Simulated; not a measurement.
# O4Gd2Na2, a composed functional: a self-consistent calculation at fixed positions

Program: an electronic-structure code (development build), plane waves with its own PAW datasets. The cell is strained, with displaced atoms. It was generated, and needn't be a real material.

## Input

Lengths are in Å, energies in eV and positions fractional. Keys for the starting density, mixing and convergence are left out.

```yaml
crystal:
  lattice:
    - [-0.093576, 4.657143, 0.060283]
    - [4.473823, -0.093576, 0.022437]
    - [2.164803, 2.213755, -5.203845]
  atoms:
    - { symbol: O, position: [0.23355, 0.256038, 0.525423] }
    - { symbol: O, position: [0.994144, 0.477163, 0.048674] }
    - { symbol: O, position: [0.490263, 0.087283, 0.912368] }
    - { symbol: O, position: [0.802212, 0.793264, 0.457465] }
    - { symbol: Gd, position: [0.043599, 0.029778, 0.964738] }
    - { symbol: Gd, position: [0.727282, 0.260293, 0.518838] }
    - { symbol: Na, position: [0.51548, 0.51267, 0.944543] }
    - { symbol: Na, position: [0.244915, 0.749117, 0.520126] }
kpoints:
  mp_grid: { grid: [4, 4, 4], shift: [0.0, 0.5, 0.5] }
magnetization:
  spin_polarized: false
scf:
  occupations: { method: fermi_dirac, width: 0.0112 }
  lower_state_search: standard
hamiltonian:
  pseudopotentials: { kind: paw }
  xc: { exchange: r2scan, correlation: pbe }
basis:
  ecutwfc: 500
```

## Result

- Free energy: -23936.1881 eV per cell, -2992.0235 eV per atom (its zero depends on the PAW datasets)
- Energy extrapolated to zero smearing: -23936.1864 eV per cell
- Valence electrons: 78
- k-points at the start of the run: 32
- Spin: not polarised

Electrons near each atom are the smooth valence density's integral over a sphere (radii in Å: O 0.95, Gd 1.40, Na 1.40). The spheres may overlap, only waves up to 11 Å⁻¹ are summed, and the values aren't ionic charges.

| Atom | Electrons |
|---|---|
| O 1 | 5.74 |
| O 2 | 5.72 |
| O 3 | 5.88 |
| O 4 | 5.72 |
| Gd 5 | 16.15 |
| Gd 6 | 16.07 |
| Na 7 | 8.70 |
| Na 8 | 8.59 |

Long-wave Fourier components of the smooth valence density, as its integral over the cell times exp(-iG·r), in electrons:

| h k l | d, Å | Re | Im |
|---|---|---|---|
| 0 0 1 | 5.244 | -1.55 | 9.23 |
| 1 0 0 | 4.295 | 6.05 | 2.35 |
| 1 0 1 | 4.212 | 7.74 | -12.8 |
| 0 1 0 | 4.129 | 4.97 | -11.2 |
| 0 1 1 | 4.097 | 8.35 | 4.62 |
| 1 -1 0 | 3.292 | 1.11 | -5.50 |
| 1 1 1 | 3.159 | -0.57 | -2.10 |
| 1 0 -1 | 2.831 | 1.08 | -0.90 |
| 1 -1 -1 | 2.802 | 14.1 | -2.20 |
| 1 -1 1 | 2.775 | 17.7 | 0.56 |
| 0 1 -1 | 2.768 | -1.33 | -3.09 |
| 1 0 2 | 2.760 | 3.92 | -4.93 |
| 0 1 2 | 2.740 | 0.00 | 0.14 |
| 1 1 0 | 2.737 | 15.1 | -1.00 |

This state isn't known to be the ground state.
